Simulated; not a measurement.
# Ag6Te4Rb2, BLYP: a self-consistent calculation at fixed positions

Program: an electronic-structure code (development build), plane waves with its own PAW datasets. The cell is strained, with displaced atoms. It was generated, and needn't be a real material.

## Input

Lengths are in Å, energies in eV and positions fractional. Keys for the starting density, mixing and convergence are left out.

```yaml
crystal:
  lattice:
    - [0.031729, 4.561254, 0.016945]
    - [8.751694, -2.220336, -0.019946]
    - [3.595745, -0.006304, -8.635259]
  atoms:
    - { symbol: Ag, position: [0.729324, 0.389975, 0.552777] }
    - { symbol: Ag, position: [0.293933, 0.613359, 0.464271] }
    - { symbol: Te, position: [0.549626, 0.080162, 0.732848] }
    - { symbol: Te, position: [0.452808, 0.934963, 0.251558] }
    - { symbol: Te, position: [0.271366, 0.357231, 0.319834] }
    - { symbol: Te, position: [0.721561, 0.596598, 0.669731] }
    - { symbol: Ag, position: [0.084207, 0.139983, 0.619385] }
    - { symbol: Ag, position: [0.969369, 0.833988, 0.366056] }
    - { symbol: Rb, position: [0.158315, 0.292262, 0.945822] }
    - { symbol: Rb, position: [0.903622, 0.751817, 0.078013] }
    - { symbol: Ag, position: [0.61068, 0.172088, 0.357814] }
    - { symbol: Ag, position: [0.425816, 0.848873, 0.605441] }
kpoints:
  mp_grid: { grid: [4, 3, 2], shift: [0.0, 0.0, 0.0] }
magnetization:
  spin_polarized: false
scf:
  occupations: { method: fermi_dirac, width: 0.0163 }
  lower_state_search: "off"
hamiltonian:
  pseudopotentials: { kind: paw }
  xc: blyp
basis:
  ecutwfc: 420
```

## Result

- Free energy: -80182.8250 eV per cell, -6681.9021 eV per atom (its zero depends on the PAW datasets)
- Energy extrapolated to zero smearing: -80182.8250 eV per cell
- Valence electrons: 196
- k-points at the start of the run: 14
- Spin: not polarised

Electrons near each atom are the smooth valence density's integral over a sphere (radii in Å: Ag 1.40, Te 1.40, Rb 1.40). The spheres may overlap, only waves up to 11 Å⁻¹ are summed, and the values aren't ionic charges.

| Atom | Electrons |
|---|---|
| Ag 1 | 18.26 |
| Ag 2 | 18.18 |
| Te 3 | 14.43 |
| Te 4 | 14.50 |
| Te 5 | 14.27 |
| Te 6 | 14.29 |
| Ag 7 | 18.33 |
| Ag 8 | 18.42 |
| Rb 9 | 7.45 |
| Rb 10 | 7.47 |
| Ag 11 | 18.22 |
| Ag 12 | 18.06 |

Long-wave Fourier components of the smooth valence density, as its integral over the cell times exp(-iG·r), in electrons:

| h k l | d, Å | Re | Im |
|---|---|---|---|
| 0 0 1 | 8.630 | -85.8 | -3.88 |
| 0 1 0 | 8.089 | 15.0 | -3.40 |
| 0 1 1 | 7.525 | 11.9 | -5.22 |
| 0 1 -1 | 5.015 | -1.85 | 2.67 |
| 0 1 2 | 4.618 | -21.9 | 5.28 |
| 1 0 0 | 4.408 | -22.5 | -3.04 |
| 1 -1 0 | 4.372 | -15.7 | -7.72 |
| 0 2 1 | 4.366 | 31.8 | 16.9 |
| 0 0 2 | 4.315 | -4.84 | -7.27 |
| 1 0 1 | 4.091 | 0.48 | -2.23 |
| 1 -1 -1 | 4.088 | 16.3 | 0.33 |
| 0 2 0 | 4.044 | -12.9 | 2.09 |
| 1 0 -1 | 3.778 | 26.6 | 2.85 |
| 0 2 2 | 3.762 | -22.8 | -9.68 |

This state isn't known to be the ground state.
